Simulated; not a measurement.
# CdNa3P2, PBE with spin-orbit coupling: a self-consistent calculation at fixed positions

Program: an electronic-structure code (development build), plane waves with its own PAW datasets. The cell is a crystal's, with a point defect. It was generated, and needn't be a real material.

## Input

Lengths are in Å, energies in eV and positions fractional. Keys for the starting density, mixing and convergence are left out.

```yaml
crystal:
  lattice:
    - [2.821162, 4.922755, 0.053397]
    - [-2.91498, 4.976921, -0.127443]
    - [-2.597385, 1.609339, 8.762816]
  atoms:
    - { symbol: Cd, position: [0.011567, 0.001379, 5.7e-05] }
    - { symbol: Na, position: [0.364278, 0.203019, 0.184051] }
    - { symbol: Na, position: [0.606247, 0.7578, 0.826815] }
    - { symbol: P, position: [0.149399, 0.822119, 0.250846] }
    - { symbol: P, position: [0.91388, 0.168316, 0.736392] }
    - { symbol: Na, position: [0.815429, 0.366652, 0.4228] }
kpoints:
  mp_grid: { grid: [4, 4, 2], shift: [0.5, 0.5, 0.0] }
magnetization:
  noncollinear: true
  spin_orbit: true
scf:
  occupations: { method: fermi_dirac }
hamiltonian:
  pseudopotentials: { kind: paw_fr }
  xc: pbe
total_charge: -2
basis:
  ecutwfc: 420
```

## Result

- Free energy: -14223.5127 eV per cell, -2370.5855 eV per atom (its zero depends on the PAW datasets)
- Energy extrapolated to zero smearing: -14223.4589 eV per cell
- Valence electrons: 59
- k-points at the start of the run: 16
- Spin: spinor wavefunctions, with every site's spin moment under 0.01 μB

Electrons near each atom are the smooth valence density's integral over a sphere (radii in Å: Cd 1.40, Na 1.40, P 1.39). The spheres may overlap, only waves up to 11 Å⁻¹ are summed, and the values aren't ionic charges.

| Atom | Electrons |
|---|---|
| Cd 1 | 19.08 |
| Na 2 | 8.24 |
| Na 3 | 8.19 |
| P 4 | 4.48 |
| P 5 | 4.43 |
| Na 6 | 8.22 |

Long-wave Fourier components of the smooth valence density, as its integral over the cell times exp(-iG·r), in electrons:

| h k l | d, Å | Re | Im |
|---|---|---|---|
| 0 0 1 | 8.851 | 18.4 | -4.20 |
| 1 1 0 | 4.878 | 14.7 | -12.2 |
| 1 0 0 | 4.878 | 14.1 | 3.71 |
| 0 1 1 | 4.855 | 12.6 | 6.60 |
| 0 1 0 | 4.776 | 17.6 | -5.44 |
| 1 1 1 | 4.616 | 15.3 | 3.52 |
| 1 0 -1 | 4.542 | 19.4 | -6.36 |
| 0 0 2 | 4.426 | 4.46 | 6.22 |
| 1 0 1 | 4.045 | -1.64 | -8.52 |
| 1 1 -1 | 3.995 | 1.34 | 3.25 |
| 0 1 2 | 3.877 | 1.44 | -8.15 |
| 0 1 -1 | 3.758 | 30.6 | 4.59 |
| 1 1 2 | 3.595 | 30.4 | -0.01 |
| 1 0 -2 | 3.526 | 31.6 | 3.59 |

This state isn't known to be the ground state.
